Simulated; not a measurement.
# Bi2O9SrTa2, a composed functional: a self-consistent calculation at fixed positions

Program: an electronic-structure code (development build), plane waves with its own PAW datasets. The cell is strained, with displaced atoms. It was generated, and needn't be a real material.

## Input

Lengths are in Å, energies in eV and positions fractional. Keys for the starting density, mixing and convergence are left out.

```yaml
crystal:
  lattice:
    - [-2.32353499, 2.0102881, 12.95602856]
    - [1.74409053, -2.09082302, 12.87810247]
    - [2.27370526, 2.04099329, -12.96860754]
  atoms:
    - { symbol: Bi, position: [0.18003581, 0.22627218, 0.00829354] }
    - { symbol: Bi, position: [0.81131177, 0.76603119, 0.98493599] }
    - { symbol: O, position: [0.50581128, 0.47959068, 0.98977512] }
    - { symbol: O, position: [0.34008612, 0.34642147, 0.9924225] }
    - { symbol: O, position: [0.66532773, 0.64137594, 0.00811346] }
    - { symbol: Sr, position: [0.99857768, 0.01570733, 0.02226282] }
    - { symbol: O, position: [0.74971186, 0.2711027, 0.51725379] }
    - { symbol: O, position: [0.24659864, 0.76302507, 0.51221504] }
    - { symbol: O, position: [0.58566293, 0.07609926, 0.51454007] }
    - { symbol: O, position: [0.05381909, 0.57717386, 0.47833979] }
    - { symbol: O, position: [0.41820283, 0.89448378, 0.46966313] }
    - { symbol: O, position: [0.895525, 0.41992611, 0.46872851] }
    - { symbol: Ta, position: [0.42708962, 0.39501084, 0.98990131] }
    - { symbol: Ta, position: [0.58861706, 0.56692938, 0.97867621] }
kpoints:
  mp_grid: { grid: [5, 5, 6], shift: [0.5, 0.0, 0.0] }
magnetization:
  spin_polarized: false
scf:
  occupations: { method: fermi_dirac }
  lower_state_search: "off"
hamiltonian:
  pseudopotentials: { kind: paw }
  xc: { exchange: { slater: 0.65, rpw86: 0.35 }, correlation: pbe }
basis:
  ecutwfc: 420
```

## Result

- Free energy: -52280.4448 eV per cell, -3734.3175 eV per atom (its zero depends on the PAW datasets)
- Energy extrapolated to zero smearing: -52280.4201 eV per cell
- Valence electrons: 120
- k-points at the start of the run: 76
- Spin: not polarised

Electrons near each atom are the smooth valence density's integral over a sphere (radii in Å: Bi 1.40, O 0.95, Sr 1.40, Ta 1.40). The spheres may overlap, only waves up to 11 Å⁻¹ are summed, and the values aren't ionic charges.

| Atom | Electrons |
|---|---|
| Bi 1 | 12.48 |
| Bi 2 | 12.57 |
| O 3 | 5.61 |
| O 4 | 5.68 |
| O 5 | 6.02 |
| Sr 6 | 8.00 |
| O 7 | 5.59 |
| O 8 | 5.55 |
| O 9 | 5.69 |
| O 10 | 5.68 |
| O 11 | 5.72 |
| O 12 | 5.73 |
| Ta 13 | 12.16 |
| Ta 14 | 12.81 |

Long-wave Fourier components of the smooth valence density, as the integral over the cell of the density times exp(-iG·r), in electrons:

| h k l | d, Å | Re | Im |
|---|---|---|---|
| 1 1 -1 | 12.907 | 1.67 | -0.18 |
| 2 2 -2 | 6.454 | 4.83 | 1.48 |
| 3 3 -3 | 4.302 | -22.5 | 3.10 |
| 0 1 -1 | 4.006 | -16.0 | -2.56 |
| 1 0 0 | 3.997 | -11.0 | 2.83 |
| 1 0 -1 | 3.994 | -9.47 | 3.17 |
| 0 1 0 | 3.939 | -17.6 | -2.43 |
| 2 1 -2 | 3.702 | -4.46 | 0.79 |
| 1 2 -2 | 3.675 | -2.78 | -0.16 |
| 2 1 -1 | 3.655 | -5.19 | -0.33 |
| 1 2 -1 | 3.576 | -1.69 | -1.03 |
| 3 2 -3 | 3.240 | 28.9 | -0.03 |
| 4 4 -4 | 3.227 | -10.9 | -0.14 |
| 2 3 -3 | 3.198 | 29.8 | 2.51 |

This state isn't known to be the ground state.
